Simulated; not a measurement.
# Te4Ni4Lu14Pd, a composed functional: a self-consistent calculation at fixed positions

Program: an electronic-structure code (development build), plane waves with its own PAW datasets. The cell is a crystal's, with a point defect. It was generated, and needn't be a real material.

## Input

Lengths are in Å, energies in eV and positions fractional. Keys for the starting density, mixing and convergence are left out.

```yaml
crystal:
  lattice:
    - [1.877868, 7.82165, 4.665894]
    - [8.015069, 0.006347, -0.215211]
    - [2.142209, 7.933624, -4.953657]
  atoms:
    - { symbol: Te, position: [0.335207, 0.001446, 0.665299] }
    - { symbol: Te, position: [0.334069, 0.502727, 0.664101] }
    - { symbol: Ni, position: [0.309406, 0.370391, 0.173888] }
    - { symbol: Ni, position: [0.298035, 0.885959, 0.158692] }
    - { symbol: Ni, position: [0.833923, 0.129121, 0.686163] }
    - { symbol: Ni, position: [0.83469, 0.599028, 0.674911] }
    - { symbol: Te, position: [0.740479, 0.261124, 0.253961] }
    - { symbol: Te, position: [0.720427, 0.752508, 0.28895] }
    - { symbol: Lu, position: [0.08269, 0.3208, 0.620209] }
    - { symbol: Lu, position: [0.08793, 0.836531, 0.618082] }
    - { symbol: Lu, position: [0.38896, 0.17932, 0.901618] }
    - { symbol: Lu, position: [0.36408, 0.666076, 0.929121] }
    - { symbol: Lu, position: [0.005255, 0.994122, 0.997922] }
    - { symbol: Lu, position: [0.018718, 0.494435, 0.986594] }
    - { symbol: Lu, position: [0.724862, 0.43964, 0.552173] }
    - { symbol: Lu, position: [0.722885, 0.943928, 0.561521] }
    - { symbol: Lu, position: [0.459114, 0.070097, 0.257236] }
    - { symbol: Lu, position: [0.471606, 0.568702, 0.273545] }
    - { symbol: Lu, position: [0.684629, 0.327434, 0.956334] }
    - { symbol: Lu, position: [0.690167, 0.857063, 0.931723] }
    - { symbol: Lu, position: [0.06081, 0.165917, 0.313159] }
    - { symbol: Lu, position: [0.05402, 0.668725, 0.315911] }
    - { symbol: Pd, position: [0.4974, 0.222469, 0.513668] }
kpoints:
  mp_grid: { grid: [3, 3, 2], shift: [0.0, 0.5, 0.5] }
magnetization:
  spin_polarized: false
scf:
  occupations: { method: fermi_dirac, width: 0.011 }
  lower_state_search: "off"
hamiltonian:
  pseudopotentials: { kind: paw }
  xc:
    exchange: { pbe: { weight: 1.0, kappa: 1.135, mu: 0.2661 } }
    correlation: lyp
basis:
  ecutwfc: 420
```

## Result

- Free energy: -265680.1031 eV per cell, -11551.3088 eV per atom (its zero depends on the PAW datasets)
- Energy extrapolated to zero smearing: -265680.0986 eV per cell
- Valence electrons: 504
- k-points at the start of the run: 9
- Spin: not polarised

Electrons near each atom are the smooth valence density's integral over a sphere (radii in Å: Te 1.40, Ni 1.38, Lu 1.40, Pd 1.40). The spheres may overlap, only waves up to 11 Å⁻¹ are summed, and the values aren't ionic charges.

| Atom | Electrons |
|---|---|
| Te 1 | 14.49 |
| Te 2 | 14.29 |
| Ni 3 | 17.55 |
| Ni 4 | 17.50 |
| Ni 5 | 17.61 |
| Ni 6 | 17.55 |
| Te 7 | 14.40 |
| Te 8 | 14.26 |
| Lu 9 | 22.79 |
| Lu 10 | 22.75 |
| Lu 11 | 22.78 |
| Lu 12 | 22.76 |
| Lu 13 | 22.70 |
| Lu 14 | 22.73 |
| Lu 15 | 22.92 |
| Lu 16 | 22.87 |
| Lu 17 | 22.87 |
| Lu 18 | 22.79 |
| Lu 19 | 22.84 |
| Lu 20 | 22.81 |
| Lu 21 | 22.84 |
| Lu 22 | 22.83 |
| Pd 23 | 17.83 |

Long-wave Fourier components of the smooth valence density, as the integral over the cell of the density times exp(-iG·r), in electrons:

| h k l | d, Å | Re | Im |
|---|---|---|---|
| 0 0 1 | 8.287 | -3.30 | -0.10 |
| 1 0 0 | 8.119 | -3.16 | 3.43 |
| 1 0 1 | 7.875 | -50.3 | -5.20 |
| 0 1 0 | 7.758 | 5.59 | -25.0 |
| 1 1 1 | 6.368 | 1.03 | -6.93 |
| 0 1 1 | 6.217 | 5.52 | 14.5 |
| 1 1 0 | 5.872 | 1.24 | 18.0 |
| 1 -1 0 | 5.378 | -6.14 | -16.7 |
| 0 1 -1 | 5.236 | -1.93 | 7.82 |
| 1 -1 1 | 4.949 | -10.1 | 11.6 |
| 1 0 -1 | 4.803 | 8.39 | -50.4 |
| 1 0 2 | 4.652 | 2.84 | 10.8 |
| 2 0 1 | 4.563 | -12.6 | -14.1 |
| 1 1 2 | 4.497 | -0.23 | 10.1 |

This state isn't known to be the ground state. Spin polarisation was switched off, and a magnetic state may lie much lower.
